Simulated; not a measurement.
# O2NSeFH, PBE: a self-consistent calculation at fixed positions

Program: an electronic-structure code (development build), plane waves with its own PAW datasets. The system is an isolated atom, molecule or cluster in a periodic box.

## Input

Lengths are in Å, energies in eV and positions fractional. Keys for the starting density, mixing and convergence are left out.

```yaml
crystal:
  lattice:
    - [12.497836, 0.0, 0.0]
    - [0.0, 11.651803, 0.0]
    - [0.0, 0.0, 11.539189]
  atoms:
    - { symbol: O, position: [0.446710075, 0.53684743, 0.41715066] }
    - { symbol: O, position: [0.534604186, 0.582777113, 0.458530817] }
    - { symbol: "N", position: [0.549854046, 0.557881943, 0.570557866], spin: 1.0 }
    - { symbol: Se, position: [0.615518297, 0.409609143, 0.58284934] }
    - { symbol: F, position: [0.378895221, 0.612897015, 0.419289638] }
    - { symbol: H, position: [0.621104779, 0.387102985, 0.452159923] }
kpoints:
  mp_grid: { grid: [1, 1, 1], shift: [0.0, 0.0, 0.0] }
magnetization:
  spin_polarized: true
scf:
  occupations: { method: fermi_dirac, width: 0.0667 }
hamiltonian:
  pseudopotentials: { kind: paw }
  xc: pbe
basis:
  ecutwfc: 420
```

## Result

- Free energy: -7799.9585 eV per cell, -1299.9931 eV per atom (its zero depends on the PAW datasets)
- Energy extrapolated to zero smearing: -7799.9585 eV per cell
- Valence electrons: 41
- k-points at the start of the run: 1
- Spin: collinear
- Total spin moment of the cell: about 1.0 μB

Electrons near each atom are the smooth valence density's integral over a sphere (radii in Å: O 0.95, N 1.02, Se 1.40, F 0.96, H 0.66). The spheres may overlap, only waves up to 11 Å⁻¹ are summed, and the values aren't ionic charges. The spin moments are the program's own, from other spheres that don't overlap.

| Atom | Electrons | Spin moment, μB |
|---|---|---|
| O 1 | 6.38 | 0.04 |
| O 2 | 6.15 | 0.00 |
| N 3 | 5.07 | 0.30 |
| Se 4 | 15.15 | 0.04 |
| F 5 | 7.08 | 0.01 |
| H 6 | 0.66 | 0.00 |

Long-wave Fourier components of the smooth valence density, as its integral over the cell times exp(-iG·r), in electrons:

| h k l | d, Å | Re | Im |
|---|---|---|---|
| 1 0 0 | 12.498 | -33.2 | 7.01 |
| 0 1 0 | 11.652 | -34.3 | 1.64 |
| 0 0 1 | 11.539 | -35.4 | 1.79 |
| 1 1 0 | 8.523 | 36.1 | -8.35 |
| 1 -1 0 | 8.523 | 20.0 | -3.57 |
| 1 0 1 | 8.478 | 20.5 | -6.93 |
| 1 0 -1 | 8.478 | 37.1 | -5.19 |
| 0 1 1 | 8.199 | 36.3 | -3.21 |
| 0 1 -1 | 8.199 | 23.1 | -0.25 |
| 1 1 1 | 6.855 | -29.2 | 8.93 |
| 1 1 -1 | 6.855 | -33.0 | 6.07 |
| 1 -1 1 | 6.855 | -5.83 | 2.73 |
| 1 -1 -1 | 6.855 | -29.3 | 2.91 |
| 2 0 0 | 6.249 | 15.1 | -10.1 |

This state isn't known to be the ground state.
